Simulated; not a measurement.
# H8N4K4, a composed functional: a self-consistent calculation at fixed positions

Program: an electronic-structure code (development build), plane waves with its own PAW datasets. The cell is a known structure type with other elements put in, at an estimated volume. It was generated, and needn't be a real material.

## Input

Lengths are in Å, energies in eV and positions fractional. Keys for the starting density, mixing and convergence are left out.

```yaml
crystal:
  lattice:
    - [-5.044195, 0.0, 4.543665]
    - [5.044195, 0.0, 4.543665]
    - [0.0, 5.893631, 4.543665]
  atoms:
    - { symbol: H, position: [0.332, 0.412, 0.886] }
    - { symbol: H, position: [0.298, 0.218, 0.114] }
    - { symbol: H, position: [0.588, 0.668, 0.114] }
    - { symbol: H, position: [0.782, 0.702, 0.886] }
    - { symbol: H, position: [0.418, 0.838, 0.614] }
    - { symbol: H, position: [0.452, 0.032, 0.386] }
    - { symbol: H, position: [0.162, 0.582, 0.386] }
    - { symbol: H, position: [0.968, 0.548, 0.614] }
    - { symbol: "N", position: [0.2365, 0.2365, 0.0] }
    - { symbol: "N", position: [0.7635, 0.7635, 0.0] }
    - { symbol: "N", position: [0.5135, 0.0135, 0.5] }
    - { symbol: "N", position: [0.9865, 0.4865, 0.5] }
    - { symbol: K, position: [0.8548, 0.8548, 0.2904] }
    - { symbol: K, position: [0.1452, 0.1452, 0.7096] }
    - { symbol: K, position: [0.8952, 0.3952, 0.2096] }
    - { symbol: K, position: [0.6048, 0.1048, 0.7904] }
kpoints:
  mp_grid: { grid: [3, 3, 3], shift: [0.0, 0.0, 0.5] }
magnetization:
  spin_polarized: false
scf:
  occupations: { method: fermi_dirac }
  lower_state_search: "off"
hamiltonian:
  pseudopotentials: { kind: paw }
  xc:
    exchange: { pbe: { weight: 1.0, kappa: 0.855, mu: 0.2721 } }
    correlation: { pbe: { weight: 1.0, beta: 0.0824 } }
basis:
  ecutwfc: 420
```

## Result

- Free energy: -7876.7447 eV per cell, -492.2965 eV per atom (its zero depends on the PAW datasets)
- Energy extrapolated to zero smearing: -7876.7447 eV per cell
- Valence electrons: 64
- k-points at the start of the run: 8
- Spin: not polarised

Electrons near each atom are the smooth valence density's integral over a sphere (radii in Å: H 0.66, N 1.02, K 1.40). The spheres may overlap, only waves up to 11 Å⁻¹ are summed, and the values aren't ionic charges.

| Atom | Electrons |
|---|---|
| H 1 | 0.91 |
| H 2 | 0.91 |
| H 3 | 0.91 |
| H 4 | 0.91 |
| H 5 | 0.91 |
| H 6 | 0.91 |
| H 7 | 0.91 |
| H 8 | 0.91 |
| N 9 | 5.14 |
| N 10 | 5.14 |
| N 11 | 5.14 |
| N 12 | 5.14 |
| K 13 | 7.88 |
| K 14 | 7.88 |
| K 15 | 7.88 |
| K 16 | 7.88 |

Long-wave Fourier components of the smooth valence density, as its integral over the cell times exp(-iG·r), in electrons:

| h k l | d, Å | Re | Im |
|---|---|---|---|
| 0 1 0 | 5.859 | 8.53 | -8.53 |
| 0 1 1 | 5.859 | 8.53 | 8.53 |
| 1 0 0 | 5.859 | 8.53 | 8.53 |
| 1 0 1 | 5.859 | 8.53 | -8.53 |
| 1 -1 1 | 3.832 | 14.5 | 0.00 |
| 1 -1 -1 | 3.832 | 14.5 | 0.00 |
| 1 1 0 | 3.598 | -24.9 | 0.00 |
| 1 1 2 | 3.598 | -24.9 | 0.00 |
| 0 1 2 | 3.396 | -9.75 | 9.75 |
| 0 1 -1 | 3.396 | -9.75 | -9.75 |
| 1 0 2 | 3.396 | -9.75 | -9.75 |
| 1 0 -1 | 3.396 | -9.75 | 9.75 |
| 0 2 1 | 3.376 | 4.07 | 0.00 |
| 2 0 1 | 3.376 | 4.07 | 0.00 |

This state isn't known to be the ground state.
